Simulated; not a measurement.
# YRu2Si2, r2SCAN with spin-orbit coupling: a self-consistent calculation at fixed positions

Program: an electronic-structure code (development build), plane waves with its own PAW datasets. The cell is strained, with displaced atoms. It was generated, and needn't be a real material.

## Input

Lengths are in Å, energies in eV and positions fractional. Keys for the starting density, mixing and convergence are left out.

```yaml
crystal:
  lattice:
    - [-0.024309, 4.367821, -0.034205]
    - [4.231315, -0.024309, -0.036855]
    - [2.145793, 2.211005, -4.928389]
  atoms:
    - { symbol: "Y", position: [0.980012, 0.012867, 0.008419] }
    - { symbol: Ru, position: [0.680832, 0.234792, 0.549166], spin: 2, spin_axis: [0.36919, 0.38041, -0.84793] }
    - { symbol: Ru, position: [0.259651, 0.780352, 0.496902], spin: 2, spin_axis: [0.36919, 0.38041, -0.84793] }
    - { symbol: Si, position: [0.373368, 0.398154, 0.234866] }
    - { symbol: Si, position: [0.648628, 0.612933, 0.75488] }
kpoints:
  mp_grid: { grid: [5, 5, 4], shift: [0.5, 0.5, 0.0] }
magnetization:
  noncollinear: true
  spin_orbit: true
scf:
  occupations: { method: fermi_dirac }
hamiltonian:
  pseudopotentials: { kind: paw_fr }
  xc: r2scan
basis:
  ecutwfc: 500
```

## Result

- Free energy: -16904.8023 eV per cell, -3380.9605 eV per atom (its zero depends on the PAW datasets)
- Energy extrapolated to zero smearing: -16904.7561 eV per cell
- Valence electrons: 51
- k-points at the start of the run: 100
- Spin: spinor wavefunctions, with every site's spin moment under 0.01 μB

Electrons near each atom are the smooth valence density's integral over a sphere (radii in Å: Y 1.40, Ru 1.40, Si 1.40). The spheres may overlap, only waves up to 11 Å⁻¹ are summed, and the values aren't ionic charges.

| Atom | Electrons |
|---|---|
| Y 1 | 8.74 |
| Ru 2 | 15.26 |
| Ru 3 | 15.22 |
| Si 4 | 3.59 |
| Si 5 | 3.88 |

Long-wave Fourier components of the smooth valence density, as its integral over the cell times exp(-iG·r), in electrons:

| h k l | d, Å | Re | Im |
|---|---|---|---|
| 0 0 1 | 4.892 | -17.5 | 3.36 |
| 1 0 1 | 4.012 | 5.65 | 0.70 |
| 1 0 0 | 3.964 | -1.54 | -0.06 |
| 0 1 1 | 3.908 | 4.66 | -0.99 |
| 0 1 0 | 3.859 | 7.11 | -0.61 |
| 1 -1 0 | 3.056 | -11.6 | -3.61 |
| 1 1 1 | 3.021 | -11.6 | -0.10 |
| 1 0 2 | 2.633 | 6.53 | -0.06 |
| 0 1 2 | 2.605 | 2.23 | 0.24 |
| 1 1 2 | 2.598 | 20.9 | -2.74 |
| 1 -1 -1 | 2.594 | 18.9 | 7.07 |
| 1 0 -1 | 2.593 | 11.4 | 2.86 |
| 1 -1 1 | 2.590 | 21.0 | 2.17 |
| 0 1 -1 | 2.561 | -0.04 | -0.62 |

This state isn't known to be the ground state.
